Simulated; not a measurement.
# NaS, a composed functional: a self-consistent calculation at fixed positions

Program: an electronic-structure code (development build), plane waves with its own PAW datasets. The cell is a known structure type with other elements put in, at an estimated volume. It was generated, and needn't be a real material.

## Input

Lengths are in Å, energies in eV and positions fractional. Keys for the starting density, mixing and convergence are left out.

```yaml
crystal:
  lattice:
    - [0.0, 2.788468, 2.788468]
    - [2.788468, 0.0, 2.788468]
    - [2.788468, 2.788468, 0.0]
  atoms:
    - { symbol: Na, position: [0.0, 0.0, 0.0] }
    - { symbol: S, position: [0.5, 0.5, 0.5] }
kpoints:
  mp_grid: { grid: [3, 3, 3], shift: [0, 0, 0] }
magnetization:
  spin_polarized: false
scf:
  occupations: { method: fermi_dirac }
hamiltonian:
  pseudopotentials: { kind: paw }
  xc:
    exchange: pbe
    correlation: pbe
    exx: { coeff: 0.492, omega: 0.296 }
basis:
  ecutwfc: 420
```

## Result

The hybrid ran on the mesh above. Its free energy and density were then corrected to a 6×6×6 mesh, by adding the change that a PBE run showed between the two meshes.

- Free energy: -2389.7681 eV per cell, -1194.8840 eV per atom (its zero depends on the PAW datasets)
- Valence electrons: 15
- k-points at the start of the run: 4
- Spin: not polarised

Electrons near each atom are the smooth valence density's integral over a sphere (radii in Å: Na 1.40, S 1.32). The spheres may overlap, only waves up to 11 Å⁻¹ are summed, and the values aren't ionic charges.

| Atom | Electrons |
|---|---|
| Na 1 | 8.36 |
| S 2 | 5.05 |

Long-wave Fourier components of the smooth valence density, as its integral over the cell times exp(-iG·r), in electrons:

| h k l | d, Å | Re | Im |
|---|---|---|---|
| 0 0 1 | 3.220 | 3.96 | 0.00 |
| 0 1 0 | 3.220 | 3.96 | 0.00 |
| 1 0 0 | 3.220 | 3.96 | 0.00 |
| 1 1 1 | 3.220 | 3.96 | 0.00 |
| 0 1 1 | 2.788 | 8.67 | 0.00 |
| 1 0 1 | 2.788 | 8.67 | 0.00 |
| 1 1 0 | 2.788 | 8.67 | 0.00 |
| 0 1 -1 | 1.972 | 5.99 | 0.00 |
| 1 0 -1 | 1.972 | 5.99 | 0.00 |
| 1 1 2 | 1.972 | 5.99 | 0.00 |
| 1 2 1 | 1.972 | 5.99 | 0.00 |
| 1 -1 0 | 1.972 | 5.99 | 0.00 |
| 2 1 1 | 1.972 | 5.99 | 0.00 |
| 0 1 2 | 1.681 | 4.38 | 0.00 |

This state isn't known to be the ground state.
